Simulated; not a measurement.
# Nb2S2C, a composed functional: a self-consistent calculation at fixed positions

Program: an electronic-structure code (development build), plane waves with its own PAW datasets. The cell is strained, with displaced atoms. It was generated, and needn't be a real material.

## Input

Lengths are in Å, energies in eV and positions fractional. Keys for the starting density, mixing and convergence are left out.

```yaml
crystal:
  lattice:
    - [3.150694, 0.023629, 0.002092]
    - [-1.554884, 2.740008, 0.016537]
    - [0.005469, 0.053084, 8.324142]
  atoms:
    - { symbol: Nb, position: [0.250466, 0.663744, 0.151338], spin: 1.0 }
    - { symbol: Nb, position: [0.666188, 0.364901, 0.881132], spin: 1.0 }
    - { symbol: S, position: [0.418446, 0.769849, 0.69444] }
    - { symbol: S, position: [0.64684, 0.382126, 0.336675] }
    - { symbol: C, position: [0.957814, 0.968838, 0.004378] }
kpoints:
  mp_grid: { grid: [4, 4, 1], shift: [0, 0, 0] }
magnetization:
  spin_polarized: true
scf:
  occupations: { method: gaussian, width: 0.0179 }
hamiltonian:
  pseudopotentials: { kind: paw }
  xc:
    exchange: pbe
    correlation: pbe
    exx: { coeff: 0.449, omega: 0.276 }
basis:
  ecutwfc: 420
```

## Result

The hybrid ran on the mesh above. Its free energy and density were then corrected to a 6×6×2 mesh, by adding the change that a PBE run showed between the two meshes.

- Free energy: -11172.5570 eV per cell, -2234.5114 eV per atom (its zero depends on the PAW datasets)
- Valence electrons: 42
- k-points at the start of the run: 10
- Spin: collinear, with every site's spin moment under 0.01 μB

Electrons near each atom are the smooth valence density's integral over a sphere (radii in Å: Nb 1.40, S 1.32, C 1.06). The spheres may overlap, only waves up to 11 Å⁻¹ are summed, and the values aren't ionic charges.

| Atom | Electrons |
|---|---|
| Nb 1 | 11.93 |
| Nb 2 | 12.11 |
| S 3 | 5.62 |
| S 4 | 5.63 |
| C 5 | 4.33 |

Long-wave Fourier components of the smooth valence density, as its integral over the cell times exp(-iG·r), in electrons:

| h k l | d, Å | Re | Im |
|---|---|---|---|
| 0 0 1 | 8.324 | 14.5 | -1.22 |
| 0 0 2 | 4.162 | -3.92 | 1.23 |
| 0 0 3 | 2.775 | -3.26 | 1.62 |
| 1 0 0 | 2.752 | -4.27 | 0.47 |
| 0 1 0 | 2.751 | -6.42 | 1.80 |
| 1 -1 0 | 2.717 | -6.40 | -2.87 |
| 0 1 1 | 2.622 | 2.05 | 1.48 |
| 1 0 1 | 2.619 | -4.54 | -2.25 |
| 1 0 -1 | 2.607 | 6.73 | 3.04 |
| 0 1 -1 | 2.603 | -5.56 | -1.16 |
| 1 -1 -1 | 2.587 | -4.37 | -3.34 |
| 1 -1 1 | 2.579 | 1.20 | 0.07 |
| 0 1 2 | 2.309 | 11.7 | -3.79 |
| 1 0 2 | 2.303 | -7.06 | -0.17 |

This state isn't known to be the ground state.
